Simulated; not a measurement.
# SPb, PBE: a self-consistent calculation at fixed positions

Program: an electronic-structure code (development build), plane waves with its own PAW datasets. The cell is a known structure type with other elements put in, then strained and with its atoms displaced. It was generated, and needn't be a real material.

## Input

Lengths are in Å, energies in eV and positions fractional. Keys for the starting density, mixing and convergence are left out.

```yaml
crystal:
  lattice:
    - [0.038032, 2.963822, 2.78827]
    - [2.959537, -0.07393, 2.900231]
    - [3.067764, 3.18401, -0.182157]
  atoms:
    - { symbol: S, position: [0.511059, 0.498911, 0.498048] }
    - { symbol: Pb, position: [0.003237, 0.992726, 0.009253] }
kpoints:
  mp_grid: { grid: [5, 5, 5], shift: [0.5, 0.5, 0.5] }
magnetization:
  spin_polarized: false
scf:
  occupations: { method: fermi_dirac }
  lower_state_search: "off"
hamiltonian:
  pseudopotentials: { kind: paw }
  xc: pbe
basis:
  ecutwfc: 420
```

## Result

- Free energy: -12809.4964 eV per cell, -6404.7482 eV per atom (its zero depends on the PAW datasets)
- Energy extrapolated to zero smearing: -12809.4948 eV per cell
- Valence electrons: 20
- k-points at the start of the run: 63
- Spin: not polarised

Electrons near each atom are the smooth valence density's integral over a sphere (radii in Å: S 1.32, Pb 1.40). The spheres may overlap, only waves up to 11 Å⁻¹ are summed, and the values aren't ionic charges.

| Atom | Electrons |
|---|---|
| S 1 | 5.22 |
| Pb 2 | 11.83 |

Long-wave Fourier components of the smooth valence density, as its integral over the cell times exp(-iG·r), in electrons:

| h k l | d, Å | Re | Im |
|---|---|---|---|
| 0 0 1 | 3.670 | 5.30 | -0.56 |
| 0 1 0 | 3.502 | 5.21 | 0.37 |
| 1 1 1 | 3.386 | 5.14 | -0.11 |
| 1 0 0 | 3.336 | 5.12 | 0.05 |
| 1 0 1 | 3.097 | 10.5 | -0.76 |
| 0 1 1 | 2.992 | 10.1 | -0.04 |
| 1 1 0 | 2.925 | 9.77 | 0.01 |
| 0 1 -1 | 2.237 | 6.37 | 0.52 |
| 1 1 2 | 2.203 | 6.20 | -0.50 |
| 1 0 -1 | 2.113 | 5.68 | 0.09 |
| 1 -1 0 | 2.104 | 5.64 | -0.38 |
| 1 2 1 | 2.070 | 5.44 | 0.02 |
| 2 1 1 | 2.031 | 5.22 | -0.34 |
| 1 0 2 | 1.935 | 3.41 | -0.53 |

This state isn't known to be the ground state.
